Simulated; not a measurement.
# Ho2O2Cl2, PBE: a self-consistent calculation at fixed positions

Program: an electronic-structure code (development build), plane waves with its own PAW datasets. The cell is strained, with displaced atoms. It was generated, and needn't be a real material.

## Input

Lengths are in Å, energies in eV and positions fractional. Keys for the starting density, mixing and convergence are left out.

```yaml
crystal:
  lattice:
    - [3.893916, -0.010855, 0.002366]
    - [-0.010855, 3.786095, -0.065813]
    - [0.004012, -0.11161, 6.649109]
  atoms:
    - { symbol: Ho, position: [0.063553, 0.53001, 0.186563] }
    - { symbol: Ho, position: [0.478841, 0.02321, 0.812353] }
    - { symbol: O, position: [0.943657, 0.998371, 0.965406] }
    - { symbol: O, position: [0.576618, 0.471456, 0.02284] }
    - { symbol: Cl, position: [0.00611, 0.463923, 0.624806] }
    - { symbol: Cl, position: [0.514228, 0.058792, 0.372302] }
kpoints:
  mp_grid: { grid: [5, 5, 3], shift: [0.0, 0.5, 0.0] }
magnetization:
  spin_polarized: false
scf:
  occupations: { method: fermi_dirac }
  lower_state_search: "off"
hamiltonian:
  pseudopotentials: { kind: paw }
  xc: pbe
basis:
  ecutwfc: 420
```

## Result

- Free energy: -25937.4024 eV per cell, -4322.9004 eV per atom (its zero depends on the PAW datasets)
- Energy extrapolated to zero smearing: -25936.7567 eV per cell
- Valence electrons: 68
- k-points at the start of the run: 38
- Spin: not polarised

Electrons near each atom are the smooth valence density's integral over a sphere (radii in Å: Ho 1.40, O 0.95, Cl 1.28). The spheres may overlap, only waves up to 11 Å⁻¹ are summed, and the values aren't ionic charges.

| Atom | Electrons |
|---|---|
| Ho 1 | 18.95 |
| Ho 2 | 19.07 |
| O 3 | 5.67 |
| O 4 | 5.67 |
| Cl 5 | 6.29 |
| Cl 6 | 6.29 |

Long-wave Fourier components of the smooth valence density, as its integral over the cell times exp(-iG·r), in electrons:

| h k l | d, Å | Re | Im |
|---|---|---|---|
| 0 0 1 | 6.646 | 17.1 | 0.40 |
| 1 0 0 | 3.894 | -0.81 | -3.81 |
| 0 1 0 | 3.784 | 0.00 | -2.89 |
| 1 0 1 | 3.361 | -3.27 | -17.4 |
| 1 0 -1 | 3.358 | 2.91 | 19.0 |
| 0 1 -1 | 3.338 | -3.78 | -21.5 |
| 0 0 2 | 3.323 | -11.5 | 0.52 |
| 0 1 1 | 3.241 | 3.97 | 23.4 |
| 1 -1 0 | 2.721 | -23.0 | -2.05 |
| 1 1 0 | 2.706 | -20.8 | 8.15 |
| 1 -1 1 | 2.541 | 5.23 | -0.85 |
| 0 1 -2 | 2.540 | -3.39 | -25.6 |
| 1 0 2 | 2.529 | -1.79 | -11.5 |
| 1 1 -1 | 2.527 | -4.18 | 4.12 |

This state isn't known to be the ground state.
